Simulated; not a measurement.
# NaO2Cu, r2SCAN: a self-consistent calculation at fixed positions

Program: an electronic-structure code (development build), plane waves with its own PAW datasets. The cell is strained, with displaced atoms. It was generated, and needn't be a real material.

## Input

Lengths are in Å, energies in eV and positions fractional. Keys for the starting density, mixing and convergence are left out.

```yaml
crystal:
  lattice:
    - [-0.004105, 2.763589, -0.002374]
    - [3.177854, -1.38654, -0.000794]
    - [-0.052564, 1.386406, -5.267591]
  atoms:
    - { symbol: Na, position: [0.552284, 0.470284, 0.483796] }
    - { symbol: O, position: [0.347717, 0.870194, 0.201219] }
    - { symbol: O, position: [0.64512, 0.094365, 0.787117] }
    - { symbol: Cu, position: [0.995134, 0.071783, 0.035071] }
kpoints:
  mp_grid: { grid: [7, 6, 4], shift: [0.0, 0.0, 0.0] }
magnetization:
  spin_polarized: false
scf:
  occupations: { method: fermi_dirac }
  lower_state_search: "off"
hamiltonian:
  pseudopotentials: { kind: paw }
  xc: r2scan
basis:
  ecutwfc: 500
```

## Result

- Free energy: -9255.5141 eV per cell, -2313.8785 eV per atom (its zero depends on the PAW datasets)
- Energy extrapolated to zero smearing: -9255.5125 eV per cell
- Valence electrons: 40
- k-points at the start of the run: 86
- Spin: not polarised

Electrons near each atom are the smooth valence density's integral over a sphere (radii in Å: Na 1.40, O 0.95, Cu 1.40). The spheres may overlap, only waves up to 11 Å⁻¹ are summed, and the values aren't ionic charges.

| Atom | Electrons |
|---|---|
| Na 1 | 8.42 |
| O 2 | 5.79 |
| O 3 | 5.61 |
| Cu 4 | 19.99 |

Long-wave Fourier components of the smooth valence density, as the integral over the cell of the density times exp(-iG·r), in electrons:

| h k l | d, Å | Re | Im |
|---|---|---|---|
| 0 0 1 | 5.266 | 11.7 | -4.37 |
| 0 1 0 | 3.176 | 13.5 | -6.85 |
| 0 1 -1 | 2.730 | 16.2 | -2.78 |
| 0 1 1 | 2.709 | 23.6 | -5.71 |
| 0 0 2 | 2.633 | 11.3 | -5.00 |
| 1 -1 1 | 2.469 | 3.35 | 6.07 |
| 1 -1 0 | 2.463 | 9.37 | 3.70 |
| 1 0 0 | 2.462 | 2.71 | 2.22 |
| 1 0 1 | 2.460 | 11.6 | -4.24 |
| 1 -1 2 | 2.061 | 21.4 | -1.27 |
| 1 0 -1 | 2.055 | 20.1 | 0.53 |
| 1 0 2 | 2.051 | 5.86 | -3.89 |
| 1 -1 -1 | 2.051 | 4.17 | 10.6 |
| 0 1 -2 | 2.036 | 0.09 | -0.27 |

This state isn't known to be the ground state.
